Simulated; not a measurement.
# NbF6Hg2, B3LYP: a self-consistent calculation at fixed positions

Program: an electronic-structure code (development build), plane waves with its own PAW datasets. The cell is a known structure type with other elements put in, at an estimated volume. It was generated, and needn't be a real material.

## Input

Lengths are in Å, energies in eV and positions fractional. Keys for the starting density, mixing and convergence are left out.

```yaml
crystal:
  lattice:
    - [2.781427, 4.81757, 0.0]
    - [-2.781427, 4.81757, 0.0]
    - [0.0, 0.0, 4.39886]
  atoms:
    - { symbol: Nb, position: [0.0, 0.0, 0.0] }
    - { symbol: F, position: [0.156, 0.688, 0.202] }
    - { symbol: F, position: [0.156, 0.156, 0.202] }
    - { symbol: F, position: [0.688, 0.156, 0.202] }
    - { symbol: F, position: [0.844, 0.312, 0.798] }
    - { symbol: F, position: [0.312, 0.844, 0.798] }
    - { symbol: F, position: [0.844, 0.844, 0.798] }
    - { symbol: Hg, position: [0.33333, 0.33334, 0.669] }
    - { symbol: Hg, position: [0.66667, 0.66666, 0.331] }
kpoints:
  mp_grid: { grid: [2, 2, 3], shift: [0, 0, 0] }
magnetization:
  spin_polarized: false
scf:
  occupations: { method: fermi_dirac }
hamiltonian:
  pseudopotentials: { kind: paw }
  xc: b3lyp
basis:
  ecutwfc: 420
```

## Result

The hybrid ran on the mesh above. Its free energy and density were then corrected to a 4×4×4 mesh, by adding the change that a BLYP run showed between the two meshes.

- Free energy: -37084.2007 eV per cell, -4120.4667 eV per atom (its zero depends on the PAW datasets)
- Valence electrons: 95
- k-points at the start of the run: 4
- Spin: not polarised

Electrons near each atom are the smooth valence density's integral over a sphere (radii in Å: Nb 1.40, F 0.96, Hg 1.40). The spheres may overlap, only waves up to 11 Å⁻¹ are summed, and the values aren't ionic charges.

| Atom | Electrons |
|---|---|
| Nb 1 | 14.87 |
| F 2 | 6.91 |
| F 3 | 6.91 |
| F 4 | 6.91 |
| F 5 | 6.91 |
| F 6 | 6.91 |
| F 7 | 6.91 |
| Hg 8 | 18.47 |
| Hg 9 | 18.47 |

Long-wave Fourier components of the smooth valence density, as its integral over the cell times exp(-iG·r), in electrons:

| h k l | d, Å | Re | Im |
|---|---|---|---|
| 0 1 0 | 4.818 | 2.38 | 0.00 |
| 1 0 0 | 4.818 | 2.38 | 0.00 |
| 1 1 0 | 4.818 | 2.38 | 0.00 |
| 0 0 1 | 4.399 | 4.77 | 0.00 |
| 1 1 1 | 3.248 | 3.95 | 0.00 |
| 1 1 -1 | 3.248 | 28.4 | 0.00 |
| 0 1 1 | 3.248 | 28.4 | 0.00 |
| 0 1 -1 | 3.248 | 3.95 | 0.00 |
| 1 0 1 | 3.248 | 28.4 | 0.00 |
| 1 0 -1 | 3.248 | 3.95 | 0.00 |
| 1 2 0 | 2.781 | 19.5 | 0.00 |
| 1 -1 0 | 2.781 | 19.5 | 0.00 |
| 2 1 0 | 2.781 | 19.5 | 0.00 |
| 0 2 0 | 2.409 | -19.1 | 0.00 |

This state isn't known to be the ground state.
